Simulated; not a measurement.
# Y3Ag3Mg3, r2SCAN: a self-consistent calculation at fixed positions

Program: an electronic-structure code (development build), plane waves with its own PAW datasets. The cell matches entry 1509459 of the Crystallography Open Database, at 0.983 times its volume per atom.

## Input

Lengths are in Å, energies in eV and positions fractional. Keys for the starting density, mixing and convergence are left out.

```yaml
crystal:
  lattice:
    - [3.809105, 6.597563, 0.0]
    - [-3.809105, 6.597563, 0.0]
    - [0.0, 0.0, 4.114888]
  atoms:
    - { symbol: "Y", position: [0.595, 0.405, 0.5] }
    - { symbol: "Y", position: [0.405, 0.0, 0.5] }
    - { symbol: "Y", position: [0.0, 0.595, 0.5] }
    - { symbol: Ag, position: [0.3333, 0.3334, 0.0] }
    - { symbol: Ag, position: [0.6667, 0.6666, 0.0] }
    - { symbol: Ag, position: [0.0, 0.0, 0.5] }
    - { symbol: Mg, position: [0.25, 0.75, 0.0] }
    - { symbol: Mg, position: [0.75, 0.0, 0.0] }
    - { symbol: Mg, position: [0.0, 0.25, 0.0] }
kpoints:
  mp_grid: { grid: [3, 3, 5], shift: [0.0, 0.0, 0.5] }
magnetization:
  spin_polarized: false
scf:
  occupations: { method: gaussian, width: 0.1974 }
  lower_state_search: "off"
hamiltonian:
  pseudopotentials: { kind: paw }
  xc: r2scan
basis:
  ecutwfc: 500
```

## Result

- Free energy: -40172.8999 eV per cell, -4463.6555 eV per atom (its zero depends on the PAW datasets)
- Energy extrapolated to zero smearing: -40172.8314 eV per cell
- Valence electrons: 120
- k-points at the start of the run: 12
- Spin: not polarised

Electrons near each atom are the smooth valence density's integral over a sphere (radii in Å: Y 1.40, Ag 1.40, Mg 1.40). The spheres may overlap, only waves up to 11 Å⁻¹ are summed, and the values aren't ionic charges.

| Atom | Electrons |
|---|---|
| Y 1 | 8.75 |
| Y 2 | 8.75 |
| Y 3 | 8.75 |
| Ag 4 | 18.20 |
| Ag 5 | 18.20 |
| Ag 6 | 18.24 |
| Mg 7 | 9.00 |
| Mg 8 | 9.00 |
| Mg 9 | 9.00 |

Long-wave Fourier components of the smooth valence density, as its integral over the cell times exp(-iG·r), in electrons:

| h k l | d, Å | Re | Im |
|---|---|---|---|
| 0 1 0 | 6.598 | 3.12 | 0.00 |
| 1 0 0 | 6.598 | 3.14 | 0.00 |
| 1 1 0 | 6.598 | 3.14 | 0.00 |
| 0 0 1 | 4.115 | 18.4 | 0.00 |
| 1 2 0 | 3.809 | 27.5 | 2.21 |
| 1 -1 0 | 3.809 | 27.5 | 2.21 |
| 2 1 0 | 3.809 | 27.5 | -2.21 |
| 0 1 1 | 3.491 | -16.4 | 0.00 |
| 0 1 -1 | 3.491 | -16.4 | 0.00 |
| 1 0 1 | 3.491 | -16.4 | 0.00 |
| 1 0 -1 | 3.491 | -16.4 | 0.00 |
| 1 1 1 | 3.491 | -16.4 | 0.00 |
| 1 1 -1 | 3.491 | -16.4 | 0.00 |
| 0 2 0 | 3.299 | 2.53 | 0.00 |

This state isn't known to be the ground state.
